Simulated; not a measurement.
# Co2IrP2, r2SCAN50: a self-consistent calculation at fixed positions

Program: an electronic-structure code (development build), plane waves with its own PAW datasets. The cell is a known structure type with other elements put in, then strained and with its atoms displaced. It was generated, and needn't be a real material.

## Input

Lengths are in Å, energies in eV and positions fractional. Keys for the starting density, mixing and convergence are left out.

```yaml
crystal:
  lattice:
    - [0.013405, 3.703231, 0.044975]
    - [3.732354, 0.013405, -0.095635]
    - [1.98761, 1.804363, -4.346907]
  atoms:
    - { symbol: Co, position: [0.768359, 0.279149, 0.496227] }
    - { symbol: Co, position: [0.237173, 0.748133, 0.495242] }
    - { symbol: Ir, position: [0.977645, 0.011171, 0.98687] }
    - { symbol: P, position: [0.355686, 0.355752, 0.258915] }
    - { symbol: P, position: [0.627323, 0.625409, 0.771448] }
kpoints:
  mp_grid: { grid: [3, 3, 3], shift: [0, 0, 0] }
magnetization:
  spin_polarized: false
scf:
  occupations: { method: fermi_dirac }
hamiltonian:
  pseudopotentials: { kind: paw }
  xc: r2scan50
basis:
  ecutwfc: 500
```

## Result

The hybrid ran on the mesh above. Its free energy and density were then corrected to a 5×5×4 mesh, by adding the change that an r2SCAN run showed between the two meshes.

- Free energy: -23707.9930 eV per cell, -4741.5986 eV per atom (its zero depends on the PAW datasets)
- Valence electrons: 61
- k-points at the start of the run: 14
- Spin: not polarised

Electrons near each atom are the smooth valence density's integral over a sphere (radii in Å: Co 1.39, Ir 1.40, P 1.39). The spheres may overlap, only waves up to 11 Å⁻¹ are summed, and the values aren't ionic charges.

| Atom | Electrons |
|---|---|
| Co 1 | 17.78 |
| Co 2 | 17.77 |
| Ir 3 | 15.89 |
| P 4 | 5.74 |
| P 5 | 5.39 |

Long-wave Fourier components of the smooth valence density, as its integral over the cell times exp(-iG·r), in electrons:

| h k l | d, Å | Re | Im |
|---|---|---|---|
| 0 0 1 | 4.316 | -16.0 | 0.25 |
| 0 1 1 | 3.490 | 10.6 | 0.12 |
| 1 0 0 | 3.434 | 10.9 | 1.38 |
| 1 0 1 | 3.372 | 4.73 | 2.60 |
| 0 1 0 | 3.360 | 5.62 | -0.74 |
| 1 1 1 | 2.638 | -12.2 | 3.19 |
| 1 -1 0 | 2.616 | -12.8 | 0.17 |
| 0 1 2 | 2.338 | 6.13 | 0.70 |
| 1 0 -1 | 2.300 | 6.21 | 0.65 |
| 1 -1 -1 | 2.293 | 28.7 | 1.84 |
| 1 1 2 | 2.270 | 28.1 | 0.58 |
| 1 0 2 | 2.245 | 9.64 | 2.12 |
| 1 1 0 | 2.232 | 27.3 | -1.69 |
| 0 1 -1 | 2.223 | 9.62 | -1.14 |

This state isn't known to be the ground state.
